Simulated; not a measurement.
# V2N4, r2SCAN: a self-consistent calculation at fixed positions

Program: an electronic-structure code (development build), plane waves with its own PAW datasets. The cell is strained, with displaced atoms. It was generated, and needn't be a real material.

## Input

Lengths are in Å, energies in eV and positions fractional. Keys for the starting density, mixing and convergence are left out.

```yaml
crystal:
  lattice:
    - [-2.184266, 2.175542, 2.51569]
    - [2.128652, -2.190153, 2.480292]
    - [2.208364, 2.214252, -2.528303]
  atoms:
    - { symbol: V, position: [0.261542, 0.229524, 0.005188], spin: 2.0 }
    - { symbol: V, position: [0.749442, 0.748531, 0.998825], spin: 2.0 }
    - { symbol: "N", position: [0.129912, 0.615333, 0.731341] }
    - { symbol: "N", position: [0.635595, 0.900707, 0.517072] }
    - { symbol: "N", position: [0.856433, 0.342858, 0.251322] }
    - { symbol: "N", position: [0.394514, 0.143132, 0.531495] }
kpoints:
  mp_grid: { grid: [6, 6, 6], shift: [0.5, 0.0, 0.5] }
magnetization:
  spin_polarized: true
scf:
  occupations: { method: fermi_dirac }
hamiltonian:
  pseudopotentials: { kind: paw }
  xc: r2scan
basis:
  ecutwfc: 500
```

## Result

- Free energy: -7375.5198 eV per cell, -1229.2533 eV per atom (its zero depends on the PAW datasets)
- Energy extrapolated to zero smearing: -7375.4995 eV per cell
- Valence electrons: 46
- k-points at the start of the run: 108
- Spin: collinear
- Total spin moment of the cell: about 0.0 μB

Electrons near each atom are the smooth valence density's integral over a sphere (radii in Å: V 1.40, N 1.02). The spheres may overlap, only waves up to 11 Å⁻¹ are summed, and the values aren't ionic charges. The spin moments are the program's own, from other spheres that don't overlap.

| Atom | Electrons | Spin moment, μB |
|---|---|---|
| V 1 | 12.97 | 0.51 |
| V 2 | 12.99 | -0.48 |
| N 3 | 5.09 | 0.00 |
| N 4 | 5.08 | -0.01 |
| N 5 | 5.12 | 0.00 |
| N 6 | 5.13 | 0.00 |

Long-wave Fourier components of the smooth valence density, as its integral over the cell times exp(-iG·r), in electrons:

| h k l | d, Å | Re | Im |
|---|---|---|---|
| 1 0 -1 | 3.311 | -1.06 | 0.36 |
| 0 1 -1 | 3.307 | 1.69 | 0.46 |
| 1 0 0 | 3.288 | -1.18 | 0.71 |
| 0 1 0 | 3.239 | 1.53 | -1.22 |
| 0 0 1 | 3.102 | 9.96 | 0.82 |
| 1 -1 0 | 3.068 | 9.77 | -1.14 |
| 1 1 -1 | 2.498 | -3.20 | -0.46 |
| 1 -1 1 | 2.195 | 13.0 | -1.48 |
| 1 -1 -1 | 2.168 | 12.5 | -1.19 |
| 1 1 -2 | 1.964 | -15.8 | -0.97 |
| 2 0 -1 | 1.948 | -14.5 | 0.46 |
| 1 1 0 | 1.927 | -13.6 | 0.60 |
| 0 2 -1 | 1.926 | -14.3 | -2.31 |
| 0 1 -2 | 1.840 | 5.88 | 0.61 |

This state isn't known to be the ground state.
